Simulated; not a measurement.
# Al2Si2Te4, a composed functional: a self-consistent calculation at fixed positions

Program: an electronic-structure code (development build), plane waves with its own PAW datasets. The cell is a known structure type with other elements put in, then strained and with its atoms displaced. It was generated, and needn't be a real material.

## Input

Lengths are in Å, energies in eV and positions fractional. Keys for the starting density, mixing and convergence are left out.

```yaml
crystal:
  lattice:
    - [-3.782242, 3.791886, 3.330969]
    - [3.853143, -3.708234, 3.316358]
    - [3.821813, 3.747805, -3.23512]
  atoms:
    - { symbol: Al, position: [0.242221, 0.234153, 0.995723] }
    - { symbol: Al, position: [0.73959, 0.741585, 0.99507] }
    - { symbol: Si, position: [0.743542, 0.243096, 0.482174] }
    - { symbol: Si, position: [0.24648, 0.754257, 0.495012] }
    - { symbol: Te, position: [0.665097, 0.182966, 0.850065] }
    - { symbol: Te, position: [0.177541, 0.32798, 0.505025] }
    - { symbol: Te, position: [0.316452, 0.813115, 0.140522] }
    - { symbol: Te, position: [0.810552, 0.685087, 0.497348] }
kpoints:
  mp_grid: { grid: [4, 4, 4], shift: [0.5, 0.5, 0.5] }
magnetization:
  spin_polarized: false
scf:
  occupations: { method: cold, width: 0.0294 }
  lower_state_search: "off"
hamiltonian:
  pseudopotentials: { kind: paw }
  xc:
    exchange: { pbe: { weight: 1.0, kappa: 1.094, mu: 0.1271 } }
    correlation: { pbe: { weight: 1.0, beta: 0.0836 } }
basis:
  ecutwfc: 420
```

## Result

- Free energy: -29843.2421 eV per cell, -3730.4053 eV per atom (its zero depends on the PAW datasets)
- Energy extrapolated to zero smearing: -29843.2421 eV per cell
- Valence electrons: 78
- k-points at the start of the run: 32
- Spin: not polarised

Electrons near each atom are the smooth valence density's integral over a sphere (radii in Å: Al 1.40, Si 1.40, Te 1.40). The spheres may overlap, only waves up to 11 Å⁻¹ are summed, and the values aren't ionic charges.

| Atom | Electrons |
|---|---|
| Al 1 | 1.67 |
| Al 2 | 1.68 |
| Si 3 | 3.39 |
| Si 4 | 3.43 |
| Te 5 | 14.13 |
| Te 6 | 14.16 |
| Te 7 | 14.17 |
| Te 8 | 14.11 |

Long-wave Fourier components of the smooth valence density, as its integral over the cell times exp(-iG·r), in electrons:

| h k l | d, Å | Re | Im |
|---|---|---|---|
| 0 0 1 | 5.404 | -12.0 | 0.40 |
| 1 -1 0 | 5.351 | -11.0 | -0.05 |
| 0 1 0 | 5.076 | -0.68 | 0.59 |
| 1 0 0 | 5.048 | -1.38 | -0.29 |
| 1 0 -1 | 4.972 | -0.27 | -0.18 |
| 0 1 -1 | 4.923 | -1.69 | -0.15 |
| 1 -1 -1 | 3.837 | -23.4 | -1.70 |
| 1 -1 1 | 3.769 | -21.7 | -1.64 |
| 1 1 -1 | 3.322 | 36.8 | 0.87 |
| 0 1 1 | 3.088 | 27.2 | 0.34 |
| 1 0 1 | 3.064 | -25.9 | -1.83 |
| 1 -2 0 | 3.040 | -24.6 | -2.41 |
| 2 -1 -1 | 3.022 | -24.8 | -2.74 |
| 2 -1 0 | 3.021 | 27.5 | 3.10 |

This state isn't known to be the ground state.
